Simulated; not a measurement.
# Ag2SnLiTlClO4, r2SCAN: a self-consistent calculation at fixed positions

Program: an electronic-structure code (development build), plane waves with its own PAW datasets. The cell is a stack of two films. It was generated, and needn't be a real material.

## Input

Lengths are in Å, energies in eV and positions fractional. Keys for the starting density, mixing and convergence are left out.

```yaml
crystal:
  lattice:
    - [5.400676, 0.01287, 0.270318]
    - [2.689193, -4.345297, 0.206955]
    - [0.487624, -0.149548, 8.709284]
  atoms:
    - { symbol: Ag, position: [0.389673, 0.095946, 0.133332] }
    - { symbol: Ag, position: [0.041615, 0.778101, 0.317271] }
    - { symbol: Sn, position: [0.698278, 0.4457, 0.226259] }
    - { symbol: Li, position: [0.046331, 0.766551, 0.049642] }
    - { symbol: Tl, position: [0.837354, 0.386708, 0.488035] }
    - { symbol: Cl, position: [0.489847, 0.065316, 0.77518] }
    - { symbol: O, position: [0.665977, 0.237649, 0.846991] }
    - { symbol: O, position: [0.165208, 0.228689, 0.840109] }
    - { symbol: O, position: [0.6678, 0.723905, 0.84264] }
    - { symbol: O, position: [0.500613, 0.06076, 0.560859] }
kpoints:
  mp_grid: { grid: [4, 4, 2], shift: [0.5, 0.5, 0.5] }
magnetization:
  spin_polarized: false
scf:
  occupations: { method: fermi_dirac }
  lower_state_search: "off"
hamiltonian:
  pseudopotentials: { kind: paw }
  xc: r2scan
basis:
  ecutwfc: 500
```

## Result

- Free energy: -36253.4376 eV per cell, -3625.3438 eV per atom (its zero depends on the PAW datasets)
- Energy extrapolated to zero smearing: -36253.3704 eV per cell
- Valence electrons: 99
- k-points at the start of the run: 16
- Spin: not polarised

Electrons near each atom are the smooth valence density's integral over a sphere (radii in Å: Ag 1.40, Sn 1.40, Li 1.40, Tl 1.40, Cl 1.28, O 0.95). The spheres may overlap, only waves up to 11 Å⁻¹ are summed, and the values aren't ionic charges.

| Atom | Electrons |
|---|---|
| Ag 1 | 17.88 |
| Ag 2 | 17.96 |
| Sn 3 | 12.30 |
| Li 4 | 2.50 |
| Tl 5 | 11.29 |
| Cl 6 | 7.70 |
| O 7 | 5.48 |
| O 8 | 5.71 |
| O 9 | 5.68 |
| O 10 | 5.45 |

Long-wave Fourier components of the smooth valence density, as its integral over the cell times exp(-iG·r), in electrons:

| h k l | d, Å | Re | Im |
|---|---|---|---|
| 0 0 1 | 8.670 | 2.54 | -21.3 |
| 1 0 0 | 4.590 | -6.00 | 8.01 |
| 1 1 0 | 4.558 | -13.3 | -2.91 |
| 0 1 0 | 4.350 | 8.13 | -10.1 |
| 0 0 2 | 4.335 | -17.9 | 5.49 |
| 1 1 1 | 4.226 | -6.36 | -10.8 |
| 1 0 1 | 4.184 | -18.6 | -19.9 |
| 0 1 1 | 3.942 | 19.4 | -1.78 |
| 1 0 -1 | 3.940 | -9.69 | 1.75 |
| 1 1 -1 | 3.867 | -14.4 | 9.33 |
| 0 1 -1 | 3.836 | -1.78 | -9.57 |
| 1 1 2 | 3.325 | -10.8 | 9.09 |
| 1 0 2 | 3.272 | -7.72 | 20.3 |
| 0 1 2 | 3.124 | -12.5 | -16.0 |

This state isn't known to be the ground state.
